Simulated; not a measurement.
# In2ZnI4, PBE: a self-consistent calculation at fixed positions

Program: an electronic-structure code (development build), plane waves with its own PAW datasets. The cell is a known structure type with other elements put in, then strained and with its atoms displaced. It was generated, and needn't be a real material.

## Input

Lengths are in Å, energies in eV and positions fractional. Keys for the starting density, mixing and convergence are left out.

```yaml
crystal:
  lattice:
    - [-0.08725, 6.53195, 0.073859]
    - [6.487384, -0.08725, -0.05495]
    - [3.254998, 3.148515, -6.580549]
  atoms:
    - { symbol: In, position: [0.482996, 0.469033, 0.013736] }
    - { symbol: In, position: [0.712282, 0.251062, 0.50406] }
    - { symbol: Zn, position: [0.00628, 0.017665, 0.002831] }
    - { symbol: I, position: [0.35305, 0.324075, 0.76592] }
    - { symbol: I, position: [0.643351, 0.124383, 0.311387] }
    - { symbol: I, position: [0.833374, 0.857833, 0.782431] }
    - { symbol: I, position: [0.121381, 0.621409, 0.243775] }
kpoints:
  mp_grid: { grid: [3, 3, 3], shift: [0.0, 0.0, 0.0] }
magnetization:
  spin_polarized: false
scf:
  occupations: { method: fermi_dirac }
  lower_state_search: "off"
hamiltonian:
  pseudopotentials: { kind: paw }
  xc: pbe
basis:
  ecutwfc: 420
```

## Result

- Free energy: -44563.2441 eV per cell, -6366.1777 eV per atom (its zero depends on the PAW datasets)
- Energy extrapolated to zero smearing: -44563.2010 eV per cell
- Valence electrons: 106
- k-points at the start of the run: 14
- Spin: not polarised

Electrons near each atom are the smooth valence density's integral over a sphere (radii in Å: In 1.40, Zn 1.40, I 1.40). The spheres may overlap, only waves up to 11 Å⁻¹ are summed, and the values aren't ionic charges.

| Atom | Electrons |
|---|---|
| In 1 | 11.53 |
| In 2 | 11.94 |
| Zn 3 | 11.15 |
| I 4 | 15.22 |
| I 5 | 15.43 |
| I 6 | 15.13 |
| I 7 | 15.12 |

Long-wave Fourier components of the smooth valence density, as its integral over the cell times exp(-iG·r), in electrons:

| h k l | d, Å | Re | Im |
|---|---|---|---|
| 0 0 1 | 6.588 | 10.4 | -0.15 |
| 1 0 0 | 5.902 | -2.70 | 11.4 |
| 0 1 1 | 5.856 | -0.58 | 16.9 |
| 1 0 1 | 5.799 | 6.05 | -18.4 |
| 0 1 0 | 5.781 | 2.20 | -16.0 |
| 1 -1 0 | 4.663 | 10.0 | -1.40 |
| 1 1 1 | 4.541 | 9.24 | -13.6 |
| 1 -1 -1 | 3.857 | 33.2 | -44.0 |
| 1 -1 1 | 3.758 | 36.1 | 46.8 |
| 1 1 0 | 3.746 | 17.6 | 48.9 |
| 1 1 2 | 3.732 | 21.5 | -41.8 |
| 1 0 -1 | 3.682 | 6.72 | -10.0 |
| 0 1 2 | 3.664 | 5.60 | -2.13 |
| 0 1 -1 | 3.609 | -3.77 | 6.80 |

This state isn't known to be the ground state.
